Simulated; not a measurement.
# C8Sc8, a composed functional: a self-consistent calculation at fixed positions

Program: an electronic-structure code (development build), plane waves with its own PAW datasets. The cell is a known structure type with other elements put in, then strained and with its atoms displaced. It was generated, and needn't be a real material.

## Input

Lengths are in Å, energies in eV and positions fractional. Keys for the starting density, mixing and convergence are left out.

```yaml
crystal:
  lattice:
    - [-0.131338, 6.713161, -0.048903]
    - [6.783714, -0.131338, 0.0309]
    - [3.297147, 3.336873, -6.250676]
  atoms:
    - { symbol: C, position: [0.447985, 0.195232, 0.741163] }
    - { symbol: C, position: [0.193802, 0.304165, 0.248464] }
    - { symbol: C, position: [0.301004, 0.045242, 0.749532] }
    - { symbol: C, position: [0.066144, 0.444354, 0.245145] }
    - { symbol: C, position: [0.568085, 0.812928, 0.248471] }
    - { symbol: C, position: [0.813161, 0.684425, 0.748197] }
    - { symbol: C, position: [0.683954, 0.938603, 0.259188] }
    - { symbol: C, position: [0.947209, 0.579875, 0.742671] }
    - { symbol: Sc, position: [0.252884, 0.435199, 0.505733] }
    - { symbol: Sc, position: [0.453083, 0.753771, 0.988841] }
    - { symbol: Sc, position: [0.766863, 0.069718, 0.476199] }
    - { symbol: Sc, position: [0.0663, 0.243105, 0.987] }
    - { symbol: Sc, position: [0.739746, 0.554551, 0.522332] }
    - { symbol: Sc, position: [0.556509, 0.257894, 0.012494] }
    - { symbol: Sc, position: [0.246522, 0.939869, 0.503878] }
    - { symbol: Sc, position: [0.919107, 0.758528, 0.007385] }
kpoints:
  mp_grid: { grid: [3, 3, 3], shift: [0.5, 0.0, 0.5] }
magnetization:
  spin_polarized: false
scf:
  occupations: { method: fermi_dirac, width: 0.0144 }
  lower_state_search: "off"
hamiltonian:
  pseudopotentials: { kind: paw }
  xc: { exchange: r2scan, correlation: pbesol }
basis:
  ecutwfc: 500
```

## Result

- Free energy: -19170.5084 eV per cell, -1198.1568 eV per atom (its zero depends on the PAW datasets)
- Energy extrapolated to zero smearing: -19170.5006 eV per cell
- Valence electrons: 120
- k-points at the start of the run: 14
- Spin: not polarised

Electrons near each atom are the smooth valence density's integral over a sphere (radii in Å: C 1.06, Sc 1.40). The spheres may overlap, only waves up to 11 Å⁻¹ are summed, and the values aren't ionic charges.

| Atom | Electrons |
|---|---|
| C 1 | 4.05 |
| C 2 | 4.17 |
| C 3 | 4.08 |
| C 4 | 4.13 |
| C 5 | 4.46 |
| C 6 | 4.53 |
| C 7 | 4.47 |
| C 8 | 4.51 |
| Sc 9 | 9.35 |
| Sc 10 | 9.35 |
| Sc 11 | 9.39 |
| Sc 12 | 9.38 |
| Sc 13 | 9.39 |
| Sc 14 | 9.39 |
| Sc 15 | 9.41 |
| Sc 16 | 9.39 |

Long-wave Fourier components of the smooth valence density, as its integral over the cell times exp(-iG·r), in electrons:

| h k l | d, Å | Re | Im |
|---|---|---|---|
| 0 0 1 | 6.241 | -0.33 | 0.77 |
| 0 1 0 | 5.980 | 0.62 | -0.45 |
| 1 0 1 | 5.945 | 0.45 | 1.83 |
| 0 1 1 | 5.936 | -1.07 | -1.47 |
| 1 0 0 | 5.874 | -0.52 | 1.06 |
| 1 -1 0 | 4.864 | 4.33 | -0.11 |
| 1 1 1 | 4.679 | 1.11 | -0.34 |
| 1 -1 1 | 3.868 | 21.8 | 1.30 |
| 1 -1 -1 | 3.806 | -17.9 | -0.11 |
| 1 1 2 | 3.751 | 19.7 | 0.24 |
| 1 1 0 | 3.736 | -18.0 | -0.79 |
| 0 1 -1 | 3.560 | 1.89 | 2.88 |
| 1 0 2 | 3.559 | -0.40 | 1.22 |
| 0 1 2 | 3.532 | 1.09 | 3.45 |

This state isn't known to be the ground state.
